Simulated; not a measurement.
# Sr2ZnN2, r2SCAN: a self-consistent calculation at fixed positions

Program: an electronic-structure code (development build), plane waves with its own PAW datasets. The cell is strained, with displaced atoms. It was generated, and needn't be a real material.

## Input

Lengths are in Å, energies in eV and positions fractional. Keys for the starting density, mixing and convergence are left out.

```yaml
crystal:
  lattice:
    - [-0.003611, 3.93608, 0.014678]
    - [3.903748, -0.003611, 0.022505]
    - [1.912329, 1.941621, -6.529903]
  atoms:
    - { symbol: Sr, position: [0.335119, 0.343445, 0.312698] }
    - { symbol: Sr, position: [0.689412, 0.686888, 0.676735] }
    - { symbol: Zn, position: [0.983548, 0.006738, 0.997853] }
    - { symbol: "N", position: [0.145437, 0.148048, 0.709498] }
    - { symbol: "N", position: [0.8386, 0.853592, 0.288865] }
kpoints:
  mp_grid: { grid: [5, 5, 3], shift: [0.0, 0.5, 0.5] }
magnetization:
  spin_polarized: false
scf:
  occupations: { method: fermi_dirac, width: 0.1421 }
  lower_state_search: "off"
hamiltonian:
  pseudopotentials: { kind: paw }
  xc: r2scan
basis:
  ecutwfc: 500
```

## Result

- Free energy: -11208.9733 eV per cell, -2241.7947 eV per atom (its zero depends on the PAW datasets)
- Energy extrapolated to zero smearing: -11208.9703 eV per cell
- Valence electrons: 42
- k-points at the start of the run: 38
- Spin: not polarised

Electrons near each atom are the smooth valence density's integral over a sphere (radii in Å: Sr 1.40, Zn 1.40, N 1.02). The spheres may overlap, only waves up to 11 Å⁻¹ are summed, and the values aren't ionic charges.

| Atom | Electrons |
|---|---|
| Sr 1 | 8.06 |
| Sr 2 | 8.08 |
| Zn 3 | 11.75 |
| N 4 | 4.73 |
| N 5 | 4.73 |

Long-wave Fourier components of the smooth valence density, as the integral over the cell of the density times exp(-iG·r), in electrons:

| h k l | d, Å | Re | Im |
|---|---|---|---|
| 0 0 1 | 6.548 | 1.73 | -0.08 |
| 1 0 0 | 3.777 | 8.95 | 1.62 |
| 1 0 1 | 3.762 | 7.39 | 1.71 |
| 0 1 0 | 3.753 | 8.89 | 0.11 |
| 0 1 1 | 3.729 | 7.51 | 0.16 |
| 0 0 2 | 3.274 | -4.93 | -0.28 |
| 1 0 -1 | 2.934 | 10.9 | -0.54 |
| 0 1 -1 | 2.927 | 10.9 | -1.55 |
| 1 0 2 | 2.912 | 10.8 | 0.62 |
| 0 1 2 | 2.893 | 10.8 | -0.41 |
| 1 -1 0 | 2.774 | 22.8 | 1.69 |
| 1 1 1 | 2.769 | 22.6 | -0.20 |
| 1 1 0 | 2.563 | 1.39 | 1.13 |
| 1 -1 1 | 2.557 | 3.35 | 0.98 |

This state isn't known to be the ground state.
